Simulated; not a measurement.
# LuS2Rb, a composed functional: a self-consistent calculation at fixed positions

Program: an electronic-structure code (development build), plane waves with its own PAW datasets. The cell matches entry 4030790 of the Crystallography Open Database, at 1.043 times its volume per atom.

## Input

Lengths are in Å, energies in eV and positions fractional. Keys for the starting density, mixing and convergence are left out.

```yaml
crystal:
  lattice:
    - [2.023465, 3.504736, 0.0]
    - [-2.023465, 3.504736, 0.0]
    - [0.0, -2.336491, 7.719354]
  atoms:
    - { symbol: Lu, position: [0.5, 0.5, 0.5] }
    - { symbol: S, position: [0.2303, 0.2303, 0.6909] }
    - { symbol: S, position: [0.7697, 0.7697, 0.3091] }
    - { symbol: Rb, position: [0.0, 0.0, 0.0] }
kpoints:
  mp_grid: { grid: [5, 5, 3], shift: [0.5, 0.5, 0.0] }
magnetization:
  spin_polarized: false
scf:
  occupations: { method: fermi_dirac }
  lower_state_search: "off"
hamiltonian:
  pseudopotentials: { kind: paw }
  xc: { exchange: { rpw86: 0.26, b88: 0.74 }, correlation: lyp }
basis:
  ecutwfc: 420
```

## Result

- Free energy: -19877.5806 eV per cell, -4969.3952 eV per atom (its zero depends on the PAW datasets)
- Energy extrapolated to zero smearing: -19877.5806 eV per cell
- Valence electrons: 46
- k-points at the start of the run: 24
- Spin: not polarised

Electrons near each atom are the smooth valence density's integral over a sphere (radii in Å: Lu 1.40, S 1.32, Rb 1.40). The spheres may overlap, only waves up to 11 Å⁻¹ are summed, and the values aren't ionic charges.

| Atom | Electrons |
|---|---|
| Lu 1 | 22.76 |
| S 2 | 5.40 |
| S 3 | 5.40 |
| Rb 4 | 7.48 |

Long-wave Fourier components of the smooth valence density, as its integral over the cell times exp(-iG·r), in electrons:

| h k l | d, Å | Re | Im |
|---|---|---|---|
| 0 0 1 | 7.719 | -19.4 | 0.00 |
| 0 0 2 | 3.860 | 19.1 | 0.00 |
| 0 1 0 | 3.465 | -12.7 | 0.00 |
| 1 0 0 | 3.465 | -12.7 | 0.00 |
| 1 1 -1 | 3.465 | -12.7 | 0.00 |
| 0 1 -1 | 3.354 | 16.7 | 0.00 |
| 1 0 -1 | 3.354 | 16.7 | 0.00 |
| 1 1 0 | 3.354 | 16.7 | 0.00 |
| 0 1 1 | 2.998 | 26.1 | 0.00 |
| 1 0 1 | 2.998 | 26.1 | 0.00 |
| 1 1 -2 | 2.998 | 26.1 | 0.00 |
| 0 1 -2 | 2.795 | -9.91 | 0.00 |
| 1 0 -2 | 2.795 | -9.91 | 0.00 |
| 1 1 1 | 2.795 | -9.91 | 0.00 |

This state isn't known to be the ground state.
